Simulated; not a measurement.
# ScMn4Al8, PBE: a self-consistent calculation at fixed positions

Program: an electronic-structure code (development build), plane waves with its own PAW datasets. The cell is a slab in vacuum. It was generated, and needn't be a real material.

## Input

Lengths are in Å, energies in eV and positions fractional. Keys for the starting density, mixing and convergence are left out.

```yaml
crystal:
  lattice:
    - [6.609507, 0.0, 0.0]
    - [-1.832995, 4.708927, 0.0]
    - [0.0, 0.0, 14.538411]
  atoms:
    - { symbol: Sc, position: [0.99857, 0.430971, 0.366713] }
    - { symbol: Mn, position: [0.494461, 0.955096, 0.36653] }
    - { symbol: Mn, position: [0.998364, 0.705595, 0.164068] }
    - { symbol: Mn, position: [0.510551, 0.473477, 0.372474] }
    - { symbol: Mn, position: [0.006986, 0.192311, 0.158557] }
    - { symbol: Al, position: [0.778075, 0.820704, 0.274275] }
    - { symbol: Al, position: [0.777549, 0.310925, 0.044791] }
    - { symbol: Al, position: [0.215336, 0.541781, 0.04187] }
    - { symbol: Al, position: [0.215973, 0.064084, 0.276737] }
    - { symbol: Al, position: [0.330949, 0.095598, 0.084764] }
    - { symbol: Al, position: [0.333288, 0.627533, 0.227466] }
    - { symbol: Al, position: [0.637258, 0.244342, 0.23252] }
    - { symbol: Al, position: [0.673894, 0.773962, 0.094309] }
kpoints:
  mp_grid: { grid: [3, 4, 1], shift: [0.0, 0.0, 0.0] }
magnetization:
  spin_polarized: false
scf:
  occupations: { method: fermi_dirac }
  lower_state_search: "off"
hamiltonian:
  pseudopotentials: { kind: paw }
  xc: pbe
basis:
  ecutwfc: 420
```

## Result

- Free energy: -22026.3285 eV per cell, -1694.3330 eV per atom (its zero depends on the PAW datasets)
- Energy extrapolated to zero smearing: -22026.0488 eV per cell
- Valence electrons: 95
- k-points at the start of the run: 7
- Spin: not polarised

Electrons near each atom are the smooth valence density's integral over a sphere (radii in Å: Sc 1.40, Mn 1.40, Al 1.40). The spheres may overlap, only waves up to 11 Å⁻¹ are summed, and the values aren't ionic charges.

| Atom | Electrons |
|---|---|
| Sc 1 | 9.32 |
| Mn 2 | 14.53 |
| Mn 3 | 14.91 |
| Mn 4 | 14.42 |
| Mn 5 | 14.91 |
| Al 6 | 2.48 |
| Al 7 | 2.12 |
| Al 8 | 2.12 |
| Al 9 | 2.46 |
| Al 10 | 2.06 |
| Al 11 | 2.31 |
| Al 12 | 2.30 |
| Al 13 | 2.12 |

Long-wave Fourier components of the smooth valence density, as its integral over the cell times exp(-iG·r), in electrons:

| h k l | d, Å | Re | Im |
|---|---|---|---|
| 0 0 1 | 14.538 | -1.67 | -70.1 |
| 0 0 2 | 7.269 | -18.4 | 6.21 |
| 1 0 0 | 6.159 | 6.56 | -0.11 |
| 1 0 1 | 5.671 | 25.2 | -8.46 |
| 1 0 -1 | 5.671 | 25.4 | 7.08 |
| 0 0 3 | 4.846 | 3.47 | -23.3 |
| 0 1 0 | 4.709 | -6.23 | -1.67 |
| 1 0 2 | 4.699 | -10.2 | -38.4 |
| 1 0 -2 | 4.699 | -8.62 | 38.6 |
| 1 -1 0 | 4.640 | -5.83 | 3.05 |
| 0 1 1 | 4.480 | 4.48 | 4.16 |
| 0 1 -1 | 4.480 | 5.52 | -2.84 |
| 1 -1 1 | 4.420 | 5.82 | 2.14 |
| 1 -1 -1 | 4.420 | 2.41 | -5.28 |

This state isn't known to be the ground state.
